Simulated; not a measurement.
# LaN2, r2SCAN: a self-consistent calculation at fixed positions

Program: an electronic-structure code (development build), plane waves with its own PAW datasets. The cell is a known structure type with other elements put in, at an estimated volume. It was generated, and needn't be a real material.

## Input

Lengths are in Å, energies in eV and positions fractional. Keys for the starting density, mixing and convergence are left out.

```yaml
crystal:
  lattice:
    - [0.0, 2.840299, 2.840299]
    - [2.840299, 0.0, 2.840299]
    - [2.840299, 2.840299, 0.0]
  atoms:
    - { symbol: La, position: [0.0, 0.0, 0.0] }
    - { symbol: "N", position: [0.25, 0.25, 0.25] }
    - { symbol: "N", position: [0.75, 0.75, 0.75] }
kpoints:
  mp_grid: { grid: [6, 6, 6], shift: [0.0, 0.0, 0.0] }
magnetization:
  spin_polarized: false
scf:
  occupations: { method: fermi_dirac }
  lower_state_search: "off"
hamiltonian:
  pseudopotentials: { kind: paw }
  xc: r2scan
basis:
  ecutwfc: 500
```

## Result

- Free energy: -7032.9180 eV per cell, -2344.3060 eV per atom (its zero depends on the PAW datasets)
- Energy extrapolated to zero smearing: -7032.8473 eV per cell
- Valence electrons: 21
- k-points at the start of the run: 16
- Spin: not polarised

Electrons near each atom are the smooth valence density's integral over a sphere (radii in Å: La 1.40, N 1.02). The spheres may overlap, only waves up to 11 Å⁻¹ are summed, and the values aren't ionic charges.

| Atom | Electrons |
|---|---|
| La 1 | 8.41 |
| N 2 | 4.58 |
| N 3 | 4.58 |

Long-wave Fourier components of the smooth valence density, as its integral over the cell times exp(-iG·r), in electrons:

| h k l | d, Å | Re | Im |
|---|---|---|---|
| 0 0 1 | 3.280 | 4.68 | 0.00 |
| 0 1 0 | 3.280 | 4.68 | 0.00 |
| 1 0 0 | 3.280 | 4.68 | 0.00 |
| 1 1 1 | 3.280 | 4.68 | 0.00 |
| 0 1 1 | 2.840 | -2.78 | 0.00 |
| 1 0 1 | 2.840 | -2.78 | 0.00 |
| 1 1 0 | 2.840 | -2.78 | 0.00 |
| 0 1 -1 | 2.008 | 5.46 | 0.00 |
| 1 0 -1 | 2.008 | 5.46 | 0.00 |
| 1 1 2 | 2.008 | 5.46 | 0.00 |
| 1 2 1 | 2.008 | 5.46 | 0.00 |
| 1 -1 0 | 2.008 | 5.46 | 0.00 |
| 2 1 1 | 2.008 | 5.46 | 0.00 |
| 0 1 2 | 1.713 | 0.61 | 0.00 |

This state isn't known to be the ground state.
